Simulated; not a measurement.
# Gd3In2Ge4, PBE: a self-consistent calculation at fixed positions

Program: an electronic-structure code (development build), plane waves with its own PAW datasets. The cell is a crystal's, with a point defect. It was generated, and needn't be a real material.

## Input

Lengths are in Å, energies in eV and positions fractional. Keys for the starting density, mixing and convergence are left out.

```yaml
crystal:
  lattice:
    - [7.570808, -0.08471, 0.066153]
    - [-0.08471, 7.276476, -0.031252]
    - [0.038123, -0.01801, 4.241083]
  atoms:
    - { symbol: Gd, position: [0.326108, 0.217706, 0.502929] }
    - { symbol: Gd, position: [0.811786, 0.317849, 0.453305] }
    - { symbol: Gd, position: [0.689208, 0.801553, 0.470023] }
    - { symbol: In, position: [0.993677, 0.033539, 0.965848] }
    - { symbol: In, position: [0.519153, 0.53886, 0.011807] }
    - { symbol: Ge, position: [0.37184, 0.905886, 0.993779] }
    - { symbol: Ge, position: [0.137898, 0.391678, 0.046948] }
    - { symbol: Ge, position: [0.6542, 0.149751, 0.017386] }
    - { symbol: Ge, position: [0.845412, 0.603094, 0.030155] }
kpoints:
  mp_grid: { grid: [3, 3, 4], shift: [0.0, 0.5, 0.0] }
magnetization:
  spin_polarized: false
scf:
  occupations: { method: fermi_dirac }
  lower_state_search: "off"
hamiltonian:
  pseudopotentials: { kind: paw }
  xc: pbe
basis:
  ecutwfc: 420
```

## Result

- Free energy: -56353.3316 eV per cell, -6261.4813 eV per atom (its zero depends on the PAW datasets)
- Energy extrapolated to zero smearing: -56352.1015 eV per cell
- Valence electrons: 136
- k-points at the start of the run: 19
- Spin: not polarised

Electrons near each atom are the smooth valence density's integral over a sphere (radii in Å: Gd 1.40, In 1.40, Ge 1.40). The spheres may overlap, only waves up to 11 Å⁻¹ are summed, and the values aren't ionic charges.

| Atom | Electrons |
|---|---|
| Gd 1 | 15.86 |
| Gd 2 | 16.04 |
| Gd 3 | 15.92 |
| In 4 | 11.45 |
| In 5 | 11.56 |
| Ge 6 | 12.71 |
| Ge 7 | 12.88 |
| Ge 8 | 13.12 |
| Ge 9 | 13.12 |

Long-wave Fourier components of the smooth valence density, as its integral over the cell times exp(-iG·r), in electrons:

| h k l | d, Å | Re | Im |
|---|---|---|---|
| 1 0 0 | 7.568 | -7.88 | 19.7 |
| 0 1 0 | 7.275 | -0.28 | -18.3 |
| 1 -1 0 | 5.305 | 4.86 | 1.40 |
| 1 1 0 | 5.186 | -19.8 | -15.2 |
| 0 0 1 | 4.240 | 24.5 | -11.1 |
| 2 0 0 | 3.784 | -17.6 | 8.87 |
| 1 0 1 | 3.727 | 11.0 | -8.59 |
| 0 1 -1 | 3.677 | -0.47 | 1.75 |
| 1 0 -1 | 3.672 | -1.66 | -6.81 |
| 0 1 1 | 3.651 | -4.93 | 15.6 |
| 0 2 0 | 3.637 | -7.30 | 3.73 |
| 2 -1 0 | 3.389 | 2.52 | -6.21 |
| 1 -1 1 | 3.342 | -8.14 | 4.83 |
| 2 1 0 | 3.326 | 0.42 | 9.52 |

This state isn't known to be the ground state.
